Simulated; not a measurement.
# Ni2Te2, PBE +U: a self-consistent calculation at fixed positions

Program: an electronic-structure code (development build), plane waves with its own PAW datasets. The cell is a known structure type with other elements put in, at an estimated volume. It was generated, and needn't be a real material.

## Input

Lengths are in Å, energies in eV and positions fractional. Keys for the starting density, mixing and convergence are left out.

```yaml
crystal:
  lattice:
    - [5.73762739, 2.86881369, 2.86881369]
    - [2.86881369, 5.73762739, 2.86881369]
    - [2.86881369, 2.86881369, 5.73762739]
  symmetry: { detect: false, time_reversal: true }
  atoms:
    - { symbol: Ni, position: [0.0, 0.0, 0.0], spin: 2.0 }
    - { symbol: Ni, position: [0.5, 0.5, 0.5], spin: 2.0 }
    - { symbol: Te, position: [0.25, 0.25, 0.25] }
    - { symbol: Te, position: [0.75, 0.75, 0.75] }
kpoints:
  mp_grid: { grid: [5, 5, 5], shift: [0.0, 0.0, 0.0] }
magnetization:
  spin_polarized: true
scf:
  occupations: { method: fermi_dirac }
hamiltonian:
  pseudopotentials: { kind: paw }
  xc: pbe
  hubbard:
    projectors: all-electron-ortho-atomic
    sites: [{ species: Ni, l: d, u_eff: 2.26 }]
basis:
  ecutwfc: 420
```

## Result

- Free energy: -25637.0330 eV per cell, -6409.2582 eV per atom (its zero depends on the PAW datasets)
- Energy extrapolated to zero smearing: -25636.9941 eV per cell
- Valence electrons: 68
- k-points at the start of the run: 63
- Spin: collinear
- Total spin moment of the cell: about 0.0 μB

Electrons near each atom are the smooth valence density's integral over a sphere (radii in Å: Ni 1.38, Te 1.40). The spheres may overlap, only waves up to 11 Å⁻¹ are summed, and the values aren't ionic charges. The spin moments are the program's own, from other spheres that don't overlap.

| Atom | Electrons | Spin moment, μB |
|---|---|---|
| Ni 1 | 17.14 | 1.00 |
| Ni 2 | 17.14 | -1.00 |
| Te 3 | 13.96 | 0.00 |
| Te 4 | 13.96 | 0.00 |

Long-wave Fourier components of the smooth valence density, as the integral over the cell of the density times exp(-iG·r), in electrons:

| h k l | d, Å | Re | Im |
|---|---|---|---|
| 0 1 1 | 3.313 | 8.03 | 0.00 |
| 1 0 1 | 3.313 | 8.03 | 0.00 |
| 1 1 0 | 3.313 | 8.03 | 0.00 |
| 2 2 2 | 3.313 | 8.05 | 0.00 |
| 1 1 2 | 2.869 | 44.4 | 0.00 |
| 1 2 1 | 2.869 | 44.4 | 0.00 |
| 2 1 1 | 2.869 | 44.4 | 0.00 |
| 0 1 -1 | 2.029 | 33.5 | 0.00 |
| 1 0 -1 | 2.029 | 33.5 | 0.00 |
| 1 -1 0 | 2.029 | 33.5 | 0.00 |
| 2 3 3 | 2.029 | 33.5 | 0.00 |
| 3 2 3 | 2.029 | 33.5 | 0.00 |
| 3 3 2 | 2.029 | 33.5 | 0.00 |
| 0 0 2 | 1.730 | 8.75 | 0.00 |

This state isn't known to be the ground state.
